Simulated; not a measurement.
# Zn3NbN2Ge2Ca6, a composed functional: a self-consistent calculation at fixed positions

Program: an electronic-structure code (development build), plane waves with its own PAW datasets. The cell is a stack of two films. It was generated, and needn't be a real material.

## Input

Lengths are in Å, energies in eV and positions fractional. Keys for the starting density, mixing and convergence are left out.

```yaml
crystal:
  lattice:
    - [4.262706, 0.033744, 0.004621]
    - [-0.033744, -4.180436, -0.012173]
    - [0.016297, 0.042928, 15.500317]
  atoms:
    - { symbol: Zn, position: [0.67209, 0.082307, 0.054926] }
    - { symbol: Zn, position: [0.193077, 0.135125, 0.165385] }
    - { symbol: Zn, position: [0.139267, 0.557896, 0.062531] }
    - { symbol: Nb, position: [0.696792, 0.611273, 0.160235] }
    - { symbol: "N", position: [0.145977, 0.200905, 0.328593] }
    - { symbol: "N", position: [0.141882, 0.261254, 0.702267] }
    - { symbol: Ge, position: [0.650586, 0.762195, 0.521258] }
    - { symbol: Ge, position: [0.607803, 0.763006, 0.887408] }
    - { symbol: Ca, position: [0.135388, 0.255183, 0.50817] }
    - { symbol: Ca, position: [0.19397, 0.195074, 0.885329] }
    - { symbol: Ca, position: [0.150933, 0.745413, 0.342828] }
    - { symbol: Ca, position: [0.159904, 0.746919, 0.709887] }
    - { symbol: Ca, position: [0.646368, 0.244631, 0.330095] }
    - { symbol: Ca, position: [0.649768, 0.239659, 0.692327] }
kpoints:
  mp_grid: { grid: [4, 4, 2], shift: [0.5, 0.0, 0.0] }
magnetization:
  spin_polarized: false
scf:
  occupations: { method: fermi_dirac, width: 0.0305 }
  lower_state_search: "off"
hamiltonian:
  pseudopotentials: { kind: paw }
  xc:
    exchange: { pbe: { weight: 1.0, kappa: 1.007, mu: 0.2057 } }
    correlation: pbesol
basis:
  ecutwfc: 420
```

## Result

- Free energy: -34784.5667 eV per cell, -2484.6119 eV per atom (its zero depends on the PAW datasets)
- Energy extrapolated to zero smearing: -34784.5423 eV per cell
- Valence electrons: 147
- k-points at the start of the run: 16
- Spin: not polarised

Electrons near each atom are the smooth valence density's integral over a sphere (radii in Å: Zn 1.40, Nb 1.40, N 1.02, Ge 1.40, Ca 1.40). The spheres may overlap, only waves up to 11 Å⁻¹ are summed, and the values aren't ionic charges.

| Atom | Electrons |
|---|---|
| Zn 1 | 11.30 |
| Zn 2 | 11.31 |
| Zn 3 | 11.40 |
| Nb 4 | 11.30 |
| N 5 | 4.97 |
| N 6 | 4.96 |
| Ge 7 | 12.88 |
| Ge 8 | 12.85 |
| Ca 9 | 8.52 |
| Ca 10 | 8.57 |
| Ca 11 | 9.12 |
| Ca 12 | 9.00 |
| Ca 13 | 8.97 |
| Ca 14 | 8.90 |

Long-wave Fourier components of the smooth valence density, as its integral over the cell times exp(-iG·r), in electrons:

| h k l | d, Å | Re | Im |
|---|---|---|---|
| 0 0 1 | 15.500 | 9.45 | -9.45 |
| 0 0 2 | 7.750 | 1.45 | -11.2 |
| 0 0 3 | 5.167 | -4.87 | -10.0 |
| 1 0 0 | 4.262 | -1.43 | -2.29 |
| 0 1 0 | 4.180 | 4.24 | -2.37 |
| 1 0 1 | 4.112 | -4.12 | -5.38 |
| 1 0 -1 | 4.108 | -2.02 | 5.99 |
| 0 1 -1 | 4.042 | 6.15 | -0.94 |
| 0 1 1 | 4.030 | -5.54 | 2.80 |
| 0 0 4 | 3.875 | -13.0 | -4.59 |
| 1 0 2 | 3.738 | -2.39 | 5.78 |
| 1 0 -2 | 3.732 | -8.77 | 15.9 |
| 0 1 -2 | 3.688 | 5.05 | 5.26 |
| 0 1 2 | 3.670 | -4.93 | 15.7 |

This state isn't known to be the ground state.
